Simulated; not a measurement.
# PtF6Zn, PBE: a self-consistent calculation at fixed positions

Program: an electronic-structure code (development build), plane waves with its own PAW datasets. The cell is a slab in vacuum. It was generated, and needn't be a real material.

## Input

Lengths are in Å, energies in eV and positions fractional. Keys for the starting density, mixing and convergence are left out.

```yaml
crystal:
  lattice:
    - [4.984575, 0.0, 0.0]
    - [0.725919, -7.511133, 0.0]
    - [0.0, 0.0, 20.6572226]
  atoms:
    - { symbol: Pt, position: [0.895976, 0.096705, 0.45866263] }
    - { symbol: F, position: [0.190442, 0.551349, 0.50411964] }
    - { symbol: F, position: [0.785871, 0.328751, 0.46127826] }
    - { symbol: F, position: [0.681225, 0.633135, 0.54133737] }
    - { symbol: F, position: [0.079096, 0.1373, 0.53555043] }
    - { symbol: F, position: [0.062372, 0.846323, 0.46601313] }
    - { symbol: F, position: [0.611975, 0.021501, 0.51234838] }
    - { symbol: Zn, position: [0.900351, 0.600311, 0.46278956] }
kpoints:
  mp_grid: { grid: [4, 3, 1], shift: [0.5, 0.5, 0.0] }
magnetization:
  spin_polarized: false
scf:
  occupations: { method: fermi_dirac }
hamiltonian:
  pseudopotentials: { kind: paw }
  xc: pbe
basis:
  ecutwfc: 420
```

## Result

- Free energy: -20681.7750 eV per cell, -2585.2219 eV per atom (its zero depends on the PAW datasets)
- Energy extrapolated to zero smearing: -20681.6732 eV per cell
- Valence electrons: 72
- k-points at the start of the run: 6
- Spin: not polarised

Electrons near each atom are the smooth valence density's integral over a sphere (radii in Å: Pt 1.40, F 0.96, Zn 1.40). The spheres may overlap, only waves up to 11 Å⁻¹ are summed, and the values aren't ionic charges.

| Atom | Electrons |
|---|---|
| Pt 1 | 17.48 |
| F 2 | 6.70 |
| F 3 | 6.80 |
| F 4 | 6.53 |
| F 5 | 6.61 |
| F 6 | 6.67 |
| F 7 | 6.58 |
| Zn 8 | 11.90 |

Long-wave Fourier components of the smooth valence density, as its integral over the cell times exp(-iG·r), in electrons:

| h k l | d, Å | Re | Im |
|---|---|---|---|
| 0 0 1 | 20.657 | -69.7 | -6.07 |
| 0 0 2 | 10.329 | 63.3 | 11.4 |
| 0 1 0 | 7.511 | 5.02 | -1.86 |
| 0 1 1 | 7.059 | -6.03 | 0.43 |
| 0 1 -1 | 7.059 | -3.50 | 2.93 |
| 0 0 3 | 6.886 | -53.5 | -15.4 |
| 0 1 2 | 6.075 | 6.37 | 1.07 |
| 0 1 -2 | 6.075 | 1.78 | -3.41 |
| 0 0 4 | 5.164 | 41.5 | 17.6 |
| 0 1 3 | 5.076 | -5.97 | -2.33 |
| 0 1 -3 | 5.076 | -0.17 | 3.22 |
| 1 0 0 | 4.962 | 27.3 | 19.2 |
| 1 0 1 | 4.824 | -22.7 | -24.5 |
| 1 0 -1 | 4.824 | -29.7 | -12.2 |

This state isn't known to be the ground state.
